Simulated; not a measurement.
# Ta2I4O2, a composed functional: a self-consistent calculation at fixed positions

Program: an electronic-structure code (development build), plane waves with its own PAW datasets. The cell is disordered. It was generated, and needn't be a real material.

## Input

Lengths are in Å, energies in eV and positions fractional. Keys for the starting density, mixing and convergence are left out.

```yaml
crystal:
  lattice:
    - [6.83712, 1.792328, 0.987926]
    - [-0.456126, 5.352594, 1.15124]
    - [1.048495, 0.797645, 6.667211]
  atoms:
    - { symbol: Ta, position: [0.582811, 0.230011, 0.052838] }
    - { symbol: Ta, position: [0.38743, 0.922025, 0.617188] }
    - { symbol: I, position: [0.847119, 0.36527, 0.517017] }
    - { symbol: I, position: [0.004005, 0.830604, 0.111527] }
    - { symbol: I, position: [0.16342, 0.375725, 0.88352] }
    - { symbol: I, position: [0.799791, 0.778145, 0.78035] }
    - { symbol: O, position: [0.342145, 0.462226, 0.392726] }
    - { symbol: O, position: [0.118611, 0.774744, 0.453726] }
kpoints:
  mp_grid: { grid: [3, 4, 3], shift: [0.5, 0.5, 0.5] }
magnetization:
  spin_polarized: false
scf:
  occupations: { method: fermi_dirac }
  lower_state_search: "off"
hamiltonian:
  pseudopotentials: { kind: paw }
  xc: { exchange: { pbe: 0.87, slater: 0.13 }, correlation: pbe }
basis:
  ecutwfc: 420
```

## Result

- Free energy: -50828.8315 eV per cell, -6353.6039 eV per atom (its zero depends on the PAW datasets)
- Energy extrapolated to zero smearing: -50828.6598 eV per cell
- Valence electrons: 106
- k-points at the start of the run: 18
- Spin: not polarised

Electrons near each atom are the smooth valence density's integral over a sphere (radii in Å: Ta 1.40, I 1.40, O 0.95). The spheres may overlap, only waves up to 11 Å⁻¹ are summed, and the values aren't ionic charges.

| Atom | Electrons |
|---|---|
| Ta 1 | 10.49 |
| Ta 2 | 10.44 |
| I 3 | 14.99 |
| I 4 | 14.95 |
| I 5 | 14.96 |
| I 6 | 14.93 |
| O 7 | 5.23 |
| O 8 | 5.28 |

Long-wave Fourier components of the smooth valence density, as the integral over the cell of the density times exp(-iG·r), in electrons:

| h k l | d, Å | Re | Im |
|---|---|---|---|
| 1 0 0 | 6.738 | 19.3 | 3.05 |
| 0 0 1 | 6.225 | 2.57 | 14.8 |
| 1 0 1 | 5.354 | 0.28 | -2.09 |
| 0 1 0 | 5.198 | -4.54 | 4.51 |
| 0 1 1 | 4.638 | 2.33 | -2.57 |
| 1 1 1 | 4.501 | 3.65 | 2.56 |
| 1 1 0 | 4.350 | -8.22 | 15.8 |
| 1 0 -1 | 4.056 | 8.77 | -1.03 |
| 1 -1 0 | 3.915 | -3.59 | -11.0 |
| 0 1 -1 | 3.554 | 7.52 | 0.14 |
| 1 -1 -1 | 3.378 | 31.6 | -4.77 |
| 2 0 1 | 3.371 | 3.71 | -45.9 |
| 2 0 0 | 3.369 | -3.66 | 6.87 |
| 1 -1 1 | 3.254 | 7.80 | 1.71 |

This state isn't known to be the ground state.
